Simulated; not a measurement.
# BiAgCs2Br6, PBE: a self-consistent calculation at fixed positions

Program: an electronic-structure code (development build), plane waves with its own PAW datasets. The cell matches entry 4131244 of the Crystallography Open Database, at 0.996 times its volume per atom.

## Input

Lengths are in Å, energies in eV and positions fractional. Keys for the starting density, mixing and convergence are left out.

```yaml
crystal:
  lattice:
    - [0.0, 5.607571, 5.607571]
    - [5.607571, 0.0, 5.607571]
    - [5.607571, 5.607571, 0.0]
  atoms:
    - { symbol: Bi, position: [0.0, 0.0, 0.0] }
    - { symbol: Ag, position: [0.5, 0.5, 0.5] }
    - { symbol: Cs, position: [0.25, 0.25, 0.25] }
    - { symbol: Cs, position: [0.75, 0.75, 0.75] }
    - { symbol: Br, position: [0.25055, 0.74945, 0.25055] }
    - { symbol: Br, position: [0.25055, 0.74945, 0.74945] }
    - { symbol: Br, position: [0.74945, 0.25055, 0.74945] }
    - { symbol: Br, position: [0.74945, 0.25055, 0.25055] }
    - { symbol: Br, position: [0.25055, 0.25055, 0.74945] }
    - { symbol: Br, position: [0.74945, 0.74945, 0.25055] }
kpoints:
  mp_grid: { grid: [3, 3, 3], shift: [0.0, 0.0, 0.0] }
magnetization:
  spin_polarized: false
scf:
  occupations: { method: fermi_dirac }
  lower_state_search: "off"
hamiltonian:
  pseudopotentials: { kind: paw }
  xc: pbe
basis:
  ecutwfc: 420
```

## Result

- Free energy: -48039.0135 eV per cell, -4803.9013 eV per atom (its zero depends on the PAW datasets)
- Energy extrapolated to zero smearing: -48039.0134 eV per cell
- Valence electrons: 94
- k-points at the start of the run: 4
- Spin: not polarised

Electrons near each atom are the smooth valence density's integral over a sphere (radii in Å: Bi 1.40, Ag 1.40, Cs 1.40, Br 1.40). The spheres may overlap, only waves up to 11 Å⁻¹ are summed, and the values aren't ionic charges.

| Atom | Electrons |
|---|---|
| Bi 1 | 12.64 |
| Ag 2 | 17.91 |
| Cs 3 | 6.67 |
| Cs 4 | 6.67 |
| Br 5 | 6.09 |
| Br 6 | 6.09 |
| Br 7 | 6.09 |
| Br 8 | 6.09 |
| Br 9 | 6.09 |
| Br 10 | 6.09 |

Long-wave Fourier components of the smooth valence density, as its integral over the cell times exp(-iG·r), in electrons:

| h k l | d, Å | Re | Im |
|---|---|---|---|
| 0 0 1 | 6.475 | -4.71 | 0.00 |
| 0 1 0 | 6.475 | -4.71 | 0.00 |
| 1 0 0 | 6.475 | -4.71 | 0.00 |
| 1 1 1 | 6.475 | -4.71 | 0.00 |
| 0 1 1 | 5.608 | 27.0 | 0.00 |
| 1 0 1 | 5.608 | 27.0 | 0.00 |
| 1 1 0 | 5.608 | 27.0 | 0.00 |
| 0 1 -1 | 3.965 | 25.3 | 0.00 |
| 1 0 -1 | 3.965 | 25.3 | 0.00 |
| 1 1 2 | 3.965 | 25.3 | 0.00 |
| 1 -1 0 | 3.965 | 25.3 | 0.00 |
| 1 2 1 | 3.965 | 25.3 | 0.00 |
| 2 1 1 | 3.965 | 25.3 | 0.00 |
| 0 1 2 | 3.381 | -4.88 | 0.00 |

This state isn't known to be the ground state.
